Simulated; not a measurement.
# Br6K2Ti, r2SCAN: a self-consistent calculation at fixed positions

Program: an electronic-structure code (development build), plane waves with its own PAW datasets. The cell is a known structure type with other elements put in, then strained and with its atoms displaced. It was generated, and needn't be a real material.

## Input

Lengths are in Å, energies in eV and positions fractional. Keys for the starting density, mixing and convergence are left out.

```yaml
crystal:
  lattice:
    - [0.09739, 4.988823, 5.214903]
    - [5.15209, 0.006779, 5.305514]
    - [5.219549, 5.146894, -0.06068]
  atoms:
    - { symbol: Br, position: [0.758451, 0.218073, 0.257056] }
    - { symbol: Br, position: [0.251743, 0.793578, 0.228872] }
    - { symbol: Br, position: [0.200171, 0.808136, 0.759171] }
    - { symbol: Br, position: [0.754, 0.190647, 0.788138] }
    - { symbol: Br, position: [0.22221, 0.232807, 0.759473] }
    - { symbol: Br, position: [0.733103, 0.769845, 0.253196] }
    - { symbol: K, position: [0.274819, 0.230557, 0.272659] }
    - { symbol: K, position: [0.753154, 0.741051, 0.763699] }
    - { symbol: Ti, position: [0.04284, 0.946804, 0.016174] }
kpoints:
  mp_grid: { grid: [3, 3, 3], shift: [0.0, 0.5, 0.5] }
magnetization:
  spin_polarized: false
scf:
  occupations: { method: fermi_dirac }
  lower_state_search: "off"
hamiltonian:
  pseudopotentials: { kind: paw }
  xc: r2scan
basis:
  ecutwfc: 500
```

## Result

- Free energy: -22359.3872 eV per cell, -2484.3764 eV per atom (its zero depends on the PAW datasets)
- Energy extrapolated to zero smearing: -22359.3870 eV per cell
- Valence electrons: 72
- k-points at the start of the run: 14
- Spin: not polarised

Electrons near each atom are the smooth valence density's integral over a sphere (radii in Å: Br 1.40, K 1.40, Ti 1.40). The spheres may overlap, only waves up to 11 Å⁻¹ are summed, and the values aren't ionic charges.

| Atom | Electrons |
|---|---|
| Br 1 | 6.12 |
| Br 2 | 6.27 |
| Br 3 | 6.35 |
| Br 4 | 6.15 |
| Br 5 | 6.15 |
| Br 6 | 6.13 |
| K 7 | 7.80 |
| K 8 | 7.79 |
| Ti 9 | 11.43 |

Long-wave Fourier components of the smooth valence density, as its integral over the cell times exp(-iG·r), in electrons:

| h k l | d, Å | Re | Im |
|---|---|---|---|
| 0 0 1 | 6.072 | 12.2 | -1.12 |
| 1 1 1 | 5.978 | 12.3 | -0.30 |
| 0 1 0 | 5.962 | 18.1 | 2.93 |
| 1 0 0 | 5.825 | 11.1 | -1.90 |
| 1 1 0 | 5.289 | 5.81 | 0.09 |
| 0 1 1 | 5.135 | 6.35 | 3.37 |
| 1 0 1 | 5.061 | 5.79 | 1.82 |
| 0 1 -1 | 3.711 | 11.9 | 4.71 |
| 1 2 1 | 3.696 | 11.8 | 2.32 |
| 1 0 -1 | 3.672 | 12.2 | -3.61 |
| 1 1 2 | 3.664 | 11.7 | -2.36 |
| 2 1 1 | 3.604 | 11.5 | -5.34 |
| 1 -1 0 | 3.547 | 11.6 | -6.43 |
| 1 1 -1 | 3.198 | 8.83 | 1.24 |

This state isn't known to be the ground state.
